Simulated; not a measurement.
# Sr6Ga2N6, PBE: a self-consistent calculation at fixed positions

Program: an electronic-structure code (development build), plane waves with its own PAW datasets. The cell is strained, with displaced atoms. It was generated, and needn't be a real material.

## Input

Lengths are in Å, energies in eV and positions fractional. Keys for the starting density, mixing and convergence are left out.

```yaml
crystal:
  lattice:
    - [7.865987, 0.033177, -0.00778]
    - [-3.904261, 6.729426, -0.01591]
    - [-0.00555, -0.016309, 5.581667]
  atoms:
    - { symbol: Sr, position: [0.366415, 0.291231, 0.245164] }
    - { symbol: Sr, position: [0.067097, 0.354087, 0.743284] }
    - { symbol: Sr, position: [0.708513, 0.068229, 0.252545] }
    - { symbol: Sr, position: [0.641056, 0.725301, 0.758778] }
    - { symbol: Sr, position: [0.92293, 0.649861, 0.265111] }
    - { symbol: Sr, position: [0.30727, 0.951074, 0.735355] }
    - { symbol: Ga, position: [0.312153, 0.65626, 0.263774] }
    - { symbol: Ga, position: [0.675756, 0.341645, 0.748303] }
    - { symbol: "N", position: [0.083836, 0.392582, 0.250958] }
    - { symbol: "N", position: [0.693471, 0.099132, 0.746565] }
    - { symbol: "N", position: [0.595582, 0.692834, 0.25996] }
    - { symbol: "N", position: [0.906768, 0.60576, 0.753342] }
    - { symbol: "N", position: [0.309231, 0.902187, 0.215932] }
    - { symbol: "N", position: [0.409297, 0.30827, 0.737621] }
kpoints:
  mp_grid: { grid: [3, 3, 3], shift: [0.0, 0.5, 0.5] }
magnetization:
  spin_polarized: false
scf:
  occupations: { method: fermi_dirac }
  lower_state_search: "off"
hamiltonian:
  pseudopotentials: { kind: paw }
  xc: pbe
basis:
  ecutwfc: 420
```

## Result

- Free energy: -31143.4251 eV per cell, -2224.5304 eV per atom (its zero depends on the PAW datasets)
- Energy extrapolated to zero smearing: -31143.4232 eV per cell
- Valence electrons: 116
- k-points at the start of the run: 14
- Spin: not polarised

Electrons near each atom are the smooth valence density's integral over a sphere (radii in Å: Sr 1.40, Ga 1.40, N 1.02). The spheres may overlap, only waves up to 11 Å⁻¹ are summed, and the values aren't ionic charges.

| Atom | Electrons |
|---|---|
| Sr 1 | 8.07 |
| Sr 2 | 8.06 |
| Sr 3 | 8.09 |
| Sr 4 | 8.08 |
| Sr 5 | 8.06 |
| Sr 6 | 8.12 |
| Ga 7 | 12.54 |
| Ga 8 | 12.65 |
| N 9 | 4.67 |
| N 10 | 4.70 |
| N 11 | 4.64 |
| N 12 | 4.66 |
| N 13 | 4.68 |
| N 14 | 4.68 |

Long-wave Fourier components of the smooth valence density, as the integral over the cell of the density times exp(-iG·r), in electrons:

| h k l | d, Å | Re | Im |
|---|---|---|---|
| 1 0 0 | 6.820 | -14.2 | 0.99 |
| 1 -1 0 | 6.770 | -15.1 | -0.38 |
| 0 1 0 | 6.746 | -14.1 | -0.76 |
| 0 0 1 | 5.582 | -2.01 | 0.15 |
| 1 0 -1 | 4.329 | 18.8 | 1.37 |
| 0 1 -1 | 4.313 | -17.4 | -1.05 |
| 1 0 1 | 4.310 | -19.3 | -0.81 |
| 1 -1 1 | 4.309 | 18.1 | -0.52 |
| 1 -1 -1 | 4.304 | -17.3 | -0.47 |
| 0 1 1 | 4.288 | 19.7 | 0.70 |
| 2 -1 0 | 3.933 | -3.79 | 2.19 |
| 1 1 0 | 3.918 | -5.90 | 0.87 |
| 1 -2 0 | 3.890 | -4.19 | -0.49 |
| 2 0 0 | 3.410 | -15.6 | 0.60 |

This state isn't known to be the ground state.
